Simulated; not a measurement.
# Be5Au, r2SCAN: a self-consistent calculation at fixed positions

Program: an electronic-structure code (development build), plane waves with its own PAW datasets. The cell is a known structure type with other elements put in, at an estimated volume, with no exact symmetry. It was generated, and needn't be a real material.

## Input

Lengths are in Å, energies in eV and positions fractional. Keys for the starting density, mixing and convergence are left out.

```yaml
crystal:
  lattice:
    - [0.00938359, 3.0848363, 3.0568725]
    - [2.95543111, 0.01169169, 3.05456439]
    - [2.9355064, 3.06260349, 0.0316164]
  atoms:
    - { symbol: Be, position: [0.604409, 0.66716, 0.607297] }
    - { symbol: Be, position: [0.142468, 0.602846, 0.623068] }
    - { symbol: Be, position: [0.621375, 0.640618, 0.12126] }
    - { symbol: Be, position: [0.632329, 0.111761, 0.636284] }
    - { symbol: Au, position: [0.007331, 0.986453, 0.004403] }
    - { symbol: Be, position: [0.228363, 0.256418, 0.24463] }
kpoints:
  mp_grid: { grid: [5, 5, 5], shift: [0.5, 0.5, 0.0] }
magnetization:
  spin_polarized: false
scf:
  occupations: { method: cold, width: 0.1283 }
  lower_state_search: "off"
hamiltonian:
  pseudopotentials: { kind: paw }
  xc: r2scan
basis:
  ecutwfc: 500
```

## Result

- Free energy: -13630.4195 eV per cell, -2271.7366 eV per atom (its zero depends on the PAW datasets)
- Energy extrapolated to zero smearing: -13630.4187 eV per cell
- Valence electrons: 29
- k-points at the start of the run: 63
- Spin: not polarised

Electrons near each atom are the smooth valence density's integral over a sphere (radii in Å: Be 1.31, Au 1.40). The spheres may overlap, only waves up to 11 Å⁻¹ are summed, and the values aren't ionic charges.

| Atom | Electrons |
|---|---|
| Be 1 | 2.55 |
| Be 2 | 2.51 |
| Be 3 | 2.53 |
| Be 4 | 2.52 |
| Au 5 | 18.26 |
| Be 6 | 1.95 |

Long-wave Fourier components of the smooth valence density, as its integral over the cell times exp(-iG·r), in electrons:

| h k l | d, Å | Re | Im |
|---|---|---|---|
| 1 1 1 | 3.501 | 11.8 | -0.31 |
| 1 0 0 | 3.486 | 11.8 | -0.27 |
| 0 1 0 | 3.484 | 12.0 | 1.76 |
| 0 0 1 | 3.453 | 11.8 | 0.07 |
| 1 0 1 | 3.068 | 11.4 | -0.96 |
| 1 1 0 | 3.040 | 11.0 | 0.41 |
| 0 1 1 | 2.941 | 11.0 | 0.67 |
| 2 1 1 | 2.171 | 8.18 | -0.25 |
| 0 1 -1 | 2.147 | 7.95 | 0.82 |
| 1 -1 0 | 2.127 | 7.80 | -0.85 |
| 1 2 1 | 2.124 | 7.85 | 0.78 |
| 1 1 2 | 2.119 | 7.85 | -0.12 |
| 1 0 -1 | 2.103 | 7.74 | -0.10 |
| 2 0 1 | 1.847 | 5.93 | -0.83 |

This state isn't known to be the ground state.
